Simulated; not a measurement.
# O6CuPd2, PBE: a self-consistent calculation at fixed positions

Program: an electronic-structure code (development build), plane waves with its own PAW datasets. The cell is a known structure type with other elements put in, at an estimated volume. It was generated, and needn't be a real material.

## Input

Lengths are in Å, energies in eV and positions fractional. Keys for the starting density, mixing and convergence are left out.

```yaml
crystal:
  lattice:
    - [2.332511, 4.040024, 0.0]
    - [-2.332511, 4.040024, 0.0]
    - [0.0, 0.0, 4.734197]
  atoms:
    - { symbol: O, position: [0.37952, 0.62048, 0.29531] }
    - { symbol: O, position: [0.0, 0.37952, 0.29531] }
    - { symbol: O, position: [0.62048, 0.0, 0.29531] }
    - { symbol: O, position: [0.0, 0.62048, 0.70469] }
    - { symbol: O, position: [0.62048, 0.37952, 0.70469] }
    - { symbol: O, position: [0.37952, 0.0, 0.70469] }
    - { symbol: Cu, position: [0.0, 0.0, 0.0] }
    - { symbol: Pd, position: [0.3333, 0.3334, 0.5] }
    - { symbol: Pd, position: [0.6667, 0.6666, 0.5] }
kpoints:
  mp_grid: { grid: [5, 5, 4], shift: [0.0, 0.0, 0.0] }
magnetization:
  spin_polarized: false
scf:
  occupations: { method: fermi_dirac, width: 0.1198 }
  lower_state_search: "off"
hamiltonian:
  pseudopotentials: { kind: paw }
  xc: pbe
basis:
  ecutwfc: 420
```

## Result

- Free energy: -23954.2434 eV per cell, -2661.5826 eV per atom (its zero depends on the PAW datasets)
- Energy extrapolated to zero smearing: -23954.1195 eV per cell
- Valence electrons: 91
- k-points at the start of the run: 33
- Spin: not polarised

Electrons near each atom are the smooth valence density's integral over a sphere (radii in Å: O 0.95, Cu 1.40, Pd 1.40). The spheres may overlap, only waves up to 11 Å⁻¹ are summed, and the values aren't ionic charges.

| Atom | Electrons |
|---|---|
| O 1 | 5.94 |
| O 2 | 5.94 |
| O 3 | 5.94 |
| O 4 | 5.94 |
| O 5 | 5.94 |
| O 6 | 5.94 |
| Cu 7 | 18.10 |
| Pd 8 | 20.77 |
| Pd 9 | 20.77 |

Long-wave Fourier components of the smooth valence density, as its integral over the cell times exp(-iG·r), in electrons:

| h k l | d, Å | Re | Im |
|---|---|---|---|
| 0 0 1 | 4.734 | -21.3 | 0.00 |
| 0 1 0 | 4.040 | -2.18 | 0.00 |
| 1 1 0 | 4.040 | -2.17 | 0.00 |
| 1 0 0 | 4.040 | -2.17 | 0.00 |
| 0 1 1 | 3.073 | 27.2 | 0.00 |
| 0 1 -1 | 3.073 | 27.2 | 0.00 |
| 1 1 1 | 3.073 | 27.2 | 0.00 |
| 1 1 -1 | 3.073 | 27.2 | 0.00 |
| 1 0 1 | 3.073 | 27.2 | 0.00 |
| 1 0 -1 | 3.073 | 27.2 | 0.00 |
| 0 0 2 | 2.367 | 12.5 | 0.00 |
| 1 2 0 | 2.333 | 20.5 | 0.00 |
| 1 -1 0 | 2.333 | 20.5 | 0.00 |
| 2 1 0 | 2.333 | 20.5 | 0.00 |

This state isn't known to be the ground state.
